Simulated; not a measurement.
# Mg4Pt2Si2, a composed functional: a self-consistent calculation at fixed positions

Program: an electronic-structure code (development build), plane waves with its own PAW datasets. The cell matches entry 9007784 of the Crystallography Open Database, at 0.993 times its volume per atom.

## Input

Lengths are in Å, energies in eV and positions fractional. Keys for the starting density, mixing and convergence are left out.

```yaml
crystal:
  lattice:
    - [2.12225, 3.675843, 0.0]
    - [-2.12225, 3.675843, 0.0]
    - [0.0, 0.0, 8.522926]
  atoms:
    - { symbol: Mg, position: [0.33333, 0.33334, 0.5782] }
    - { symbol: Mg, position: [0.66666, 0.66667, 0.0782] }
    - { symbol: Mg, position: [0.33333, 0.33334, 0.9218] }
    - { symbol: Mg, position: [0.66667, 0.66667, 0.4218] }
    - { symbol: Pt, position: [0.33333, 0.33334, 0.25] }
    - { symbol: Pt, position: [0.66666, 0.66667, 0.75] }
    - { symbol: Si, position: [0.0, 0.0, 0.25] }
    - { symbol: Si, position: [0.0, 0.0, 0.75] }
kpoints:
  mp_grid: { grid: [5, 5, 2], shift: [0.0, 0.0, 0.5] }
magnetization:
  spin_polarized: false
scf:
  occupations: { method: cold, width: 0.014 }
  lower_state_search: "off"
hamiltonian:
  pseudopotentials: { kind: paw }
  xc: { exchange: { b88: 0.1, slater: 0.9 }, correlation: lyp }
basis:
  ecutwfc: 420
```

## Result

- Free energy: -33140.5101 eV per cell, -4142.5638 eV per atom (its zero depends on the PAW datasets)
- Energy extrapolated to zero smearing: -33140.5098 eV per cell
- Valence electrons: 84
- k-points at the start of the run: 5
- Spin: not polarised

Electrons near each atom are the smooth valence density's integral over a sphere (radii in Å: Mg 1.40, Pt 1.40, Si 1.40). The spheres may overlap, only waves up to 11 Å⁻¹ are summed, and the values aren't ionic charges.

| Atom | Electrons |
|---|---|
| Mg 1 | 9.16 |
| Mg 2 | 9.16 |
| Mg 3 | 9.16 |
| Mg 4 | 9.16 |
| Pt 5 | 17.24 |
| Pt 6 | 17.24 |
| Si 7 | 3.54 |
| Si 8 | 3.54 |

Long-wave Fourier components of the smooth valence density, as its integral over the cell times exp(-iG·r), in electrons:

| h k l | d, Å | Re | Im |
|---|---|---|---|
| 0 0 2 | 4.261 | -14.0 | 0.00 |
| 0 1 0 | 3.676 | -24.9 | 0.00 |
| 1 0 0 | 3.676 | -24.9 | 0.00 |
| 1 1 0 | 3.676 | -24.9 | 0.00 |
| 0 1 1 | 3.375 | -8.58 | 0.00 |
| 0 1 -1 | 3.375 | 8.58 | 0.00 |
| 1 0 1 | 3.375 | -8.58 | 0.00 |
| 1 0 -1 | 3.375 | 8.58 | 0.00 |
| 1 1 1 | 3.375 | 8.58 | 0.00 |
| 1 1 -1 | 3.375 | -8.58 | 0.00 |
| 0 1 2 | 2.783 | 0.77 | 0.00 |
| 0 1 -2 | 2.783 | 0.77 | 0.00 |
| 1 0 2 | 2.783 | 0.77 | 0.00 |
| 1 0 -2 | 2.783 | 0.77 | 0.00 |

This state isn't known to be the ground state.
